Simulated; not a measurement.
# Er2S4Rb2, PBE: a self-consistent calculation at fixed positions

Program: an electronic-structure code (development build), plane waves with its own PAW datasets. The cell is strained, with displaced atoms. It was generated, and needn't be a real material.

## Input

Lengths are in Å, energies in eV and positions fractional. Keys for the starting density, mixing and convergence are left out.

```yaml
crystal:
  lattice:
    - [6.042084, 3.562421, 0.027478]
    - [-1.897485, 3.360562, 0.0582]
    - [1.985028, 1.297607, 8.094398]
  atoms:
    - { symbol: Er, position: [0.01909, 0.604393, 0.483398] }
    - { symbol: Er, position: [0.499309, 0.091745, 0.516094] }
    - { symbol: S, position: [0.27732, 0.506133, 0.708295] }
    - { symbol: S, position: [0.744802, 0.937177, 0.685857] }
    - { symbol: S, position: [0.243078, 0.046068, 0.27223] }
    - { symbol: S, position: [0.740943, 0.544846, 0.303964] }
    - { symbol: Rb, position: [0.009323, 0.064474, 0.021978] }
    - { symbol: Rb, position: [0.513722, 0.443371, 0.989896] }
kpoints:
  mp_grid: { grid: [3, 5, 3], shift: [0.0, 0.5, 0.5] }
magnetization:
  spin_polarized: false
scf:
  occupations: { method: fermi_dirac }
  lower_state_search: "off"
hamiltonian:
  pseudopotentials: { kind: paw }
  xc: pbe
basis:
  ecutwfc: 420
```

## Result

- Free energy: -34326.8732 eV per cell, -4290.8591 eV per atom (its zero depends on the PAW datasets)
- Energy extrapolated to zero smearing: -34326.2779 eV per cell
- Valence electrons: 86
- k-points at the start of the run: 23
- Spin: not polarised

Electrons near each atom are the smooth valence density's integral over a sphere (radii in Å: Er 1.40, S 1.32, Rb 1.40). The spheres may overlap, only waves up to 11 Å⁻¹ are summed, and the values aren't ionic charges.

| Atom | Electrons |
|---|---|
| Er 1 | 19.94 |
| Er 2 | 19.99 |
| S 3 | 5.36 |
| S 4 | 5.37 |
| S 5 | 5.34 |
| S 6 | 5.30 |
| Rb 7 | 7.50 |
| Rb 8 | 7.50 |

Long-wave Fourier components of the smooth valence density, as its integral over the cell times exp(-iG·r), in electrons:

| h k l | d, Å | Re | Im |
|---|---|---|---|
| 0 0 1 | 8.082 | -31.2 | -0.93 |
| 1 0 0 | 6.724 | -1.28 | -2.17 |
| 1 0 1 | 6.089 | 0.05 | -5.45 |
| 1 0 -1 | 4.570 | 0.79 | 6.58 |
| 0 0 2 | 4.041 | 30.9 | -1.99 |
| 1 0 2 | 4.002 | 0.15 | 4.51 |
| 0 1 0 | 3.857 | 0.37 | -1.39 |
| 0 1 1 | 3.521 | -0.24 | -4.28 |
| 2 0 1 | 3.474 | -19.5 | 2.08 |
| 0 1 -1 | 3.443 | -0.92 | -6.55 |
| 2 0 0 | 3.362 | 27.4 | -4.70 |
| 1 1 0 | 3.360 | -17.3 | 18.3 |
| 1 -1 0 | 3.332 | -13.7 | -16.7 |
| 1 1 1 | 3.304 | 21.6 | -20.0 |

This state isn't known to be the ground state.
